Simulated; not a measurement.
# BaP3Zn4, a composed functional: a self-consistent calculation at fixed positions

Program: an electronic-structure code (development build), plane waves with its own PAW datasets. The cell is a known structure type with other elements put in, then strained and with its atoms displaced. It was generated, and needn't be a real material.

## Input

Lengths are in Å, energies in eV and positions fractional. Keys for the starting density, mixing and convergence are left out.

```yaml
crystal:
  lattice:
    - [3.92645, -0.009864, 0.011056]
    - [-0.009864, 3.871302, 0.043624]
    - [0.027964, 0.110336, 9.866421]
  atoms:
    - { symbol: Ba, position: [0.993454, 0.981249, 0.494718] }
    - { symbol: P, position: [0.48845, 0.535947, 0.267555] }
    - { symbol: P, position: [0.524653, 0.52608, 0.719955] }
    - { symbol: P, position: [0.996802, 0.967268, 0.001216] }
    - { symbol: Zn, position: [0.993622, 0.506789, 0.158419] }
    - { symbol: Zn, position: [0.494337, 0.992051, 0.160317] }
    - { symbol: Zn, position: [0.000783, 0.488103, 0.844171] }
    - { symbol: Zn, position: [0.521373, 0.000381, 0.843935] }
kpoints:
  mp_grid: { grid: [5, 5, 2], shift: [0.5, 0.0, 0.5] }
magnetization:
  spin_polarized: false
scf:
  occupations: { method: gaussian, width: 0.0109 }
  lower_state_search: "off"
hamiltonian:
  pseudopotentials: { kind: paw }
  xc: { exchange: pbe, correlation: pbe }
basis:
  ecutwfc: 420
```

## Result

- Free energy: -21493.9937 eV per cell, -2686.7492 eV per atom (its zero depends on the PAW datasets)
- Energy extrapolated to zero smearing: -21493.9935 eV per cell
- Valence electrons: 73
- k-points at the start of the run: 25
- Spin: not polarised

Electrons near each atom are the smooth valence density's integral over a sphere (radii in Å: Ba 1.40, P 1.39, Zn 1.40). The spheres may overlap, only waves up to 11 Å⁻¹ are summed, and the values aren't ionic charges.

| Atom | Electrons |
|---|---|
| Ba 1 | 7.40 |
| P 2 | 5.08 |
| P 3 | 4.80 |
| P 4 | 4.86 |
| Zn 5 | 11.76 |
| Zn 6 | 11.83 |
| Zn 7 | 11.63 |
| Zn 8 | 11.65 |

Long-wave Fourier components of the smooth valence density, as its integral over the cell times exp(-iG·r), in electrons:

| h k l | d, Å | Re | Im |
|---|---|---|---|
| 0 0 1 | 9.864 | 19.6 | -0.65 |
| 0 0 2 | 4.932 | -13.3 | 0.21 |
| 1 0 0 | 3.926 | 2.27 | 1.79 |
| 0 1 0 | 3.870 | 2.08 | 2.42 |
| 1 0 1 | 3.655 | -2.68 | 0.50 |
| 1 0 -1 | 3.641 | 0.44 | 0.49 |
| 0 1 1 | 3.631 | 0.18 | -0.28 |
| 0 1 -1 | 3.576 | -2.80 | 0.09 |
| 0 0 3 | 3.288 | -34.7 | 0.90 |
| 1 0 2 | 3.080 | 8.52 | 0.10 |
| 0 1 2 | 3.079 | 10.1 | 0.59 |
| 1 0 -2 | 3.063 | 10.1 | -0.86 |
| 0 1 -2 | 3.012 | 7.06 | -0.58 |
| 1 -1 0 | 2.764 | -24.7 | 1.14 |

This state isn't known to be the ground state.
